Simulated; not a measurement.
# Zr2Pd6Si6, RPBE: a self-consistent calculation at fixed positions

Program: an electronic-structure code (development build), plane waves with its own PAW datasets. The cell is strained, with displaced atoms. It was generated, and needn't be a real material.

## Input

Lengths are in Å, energies in eV and positions fractional. Keys for the starting density, mixing and convergence are left out.

```yaml
crystal:
  lattice:
    - [3.772104, 0.004657, -0.005154]
    - [1.876554, -7.722206, 0.02005]
    - [0.009516, 0.020484, -6.975669]
  atoms:
    - { symbol: Zr, position: [0.032773, 0.967595, 0.749794] }
    - { symbol: Zr, position: [0.985538, 0.020413, 0.233628] }
    - { symbol: Pd, position: [0.166769, 0.65793, 0.460342] }
    - { symbol: Pd, position: [0.833991, 0.339851, 0.952878] }
    - { symbol: Pd, position: [0.821268, 0.337015, 0.55104] }
    - { symbol: Pd, position: [0.174168, 0.651622, 0.05059] }
    - { symbol: Pd, position: [0.660127, 0.689594, 0.748518] }
    - { symbol: Pd, position: [0.341552, 0.32574, 0.255353] }
    - { symbol: Si, position: [0.413239, 0.15572, 0.968132] }
    - { symbol: Si, position: [0.575255, 0.846541, 0.470942] }
    - { symbol: Si, position: [0.565544, 0.860082, 0.043663] }
    - { symbol: Si, position: [0.432301, 0.137473, 0.5306] }
    - { symbol: Si, position: [0.26174, 0.47526, 0.751755] }
    - { symbol: Si, position: [0.731192, 0.515991, 0.264265] }
kpoints:
  mp_grid: { grid: [5, 3, 3], shift: [0.5, 0.0, 0.0] }
magnetization:
  spin_polarized: false
scf:
  occupations: { method: fermi_dirac, width: 0.0228 }
  lower_state_search: "off"
hamiltonian:
  pseudopotentials: { kind: paw }
  xc: rpbe
basis:
  ecutwfc: 420
```

## Result

- Free energy: -54106.9356 eV per cell, -3864.7811 eV per atom (its zero depends on the PAW datasets)
- Energy extrapolated to zero smearing: -54106.9318 eV per cell
- Valence electrons: 156
- k-points at the start of the run: 23
- Spin: not polarised

Electrons near each atom are the smooth valence density's integral over a sphere (radii in Å: Zr 1.40, Pd 1.40, Si 1.40). The spheres may overlap, only waves up to 11 Å⁻¹ are summed, and the values aren't ionic charges.

| Atom | Electrons |
|---|---|
| Zr 1 | 10.15 |
| Zr 2 | 10.19 |
| Pd 3 | 17.67 |
| Pd 4 | 17.64 |
| Pd 5 | 17.62 |
| Pd 6 | 17.55 |
| Pd 7 | 17.74 |
| Pd 8 | 17.75 |
| Si 9 | 3.93 |
| Si 10 | 4.01 |
| Si 11 | 3.86 |
| Si 12 | 3.84 |
| Si 13 | 3.65 |
| Si 14 | 3.74 |

Long-wave Fourier components of the smooth valence density, as its integral over the cell times exp(-iG·r), in electrons:

| h k l | d, Å | Re | Im |
|---|---|---|---|
| 0 1 0 | 7.724 | -27.9 | 0.51 |
| 0 0 1 | 6.976 | -0.15 | 0.66 |
| 0 1 -1 | 5.192 | 14.3 | -1.81 |
| 0 1 1 | 5.162 | -12.8 | 0.41 |
| 0 2 0 | 3.862 | -24.0 | 2.12 |
| 1 0 0 | 3.667 | 18.8 | -0.76 |
| 1 1 0 | 3.662 | 19.4 | 1.06 |
| 0 0 2 | 3.488 | 5.96 | -2.82 |
| 0 2 -1 | 3.387 | 0.45 | 2.90 |
| 0 2 1 | 3.370 | 3.87 | -3.20 |
| 1 0 1 | 3.251 | -27.2 | -0.10 |
| 1 1 1 | 3.244 | 30.0 | -1.56 |
| 1 1 -1 | 3.241 | -30.1 | -0.50 |
| 1 0 -1 | 3.240 | 29.8 | -0.85 |

This state isn't known to be the ground state.
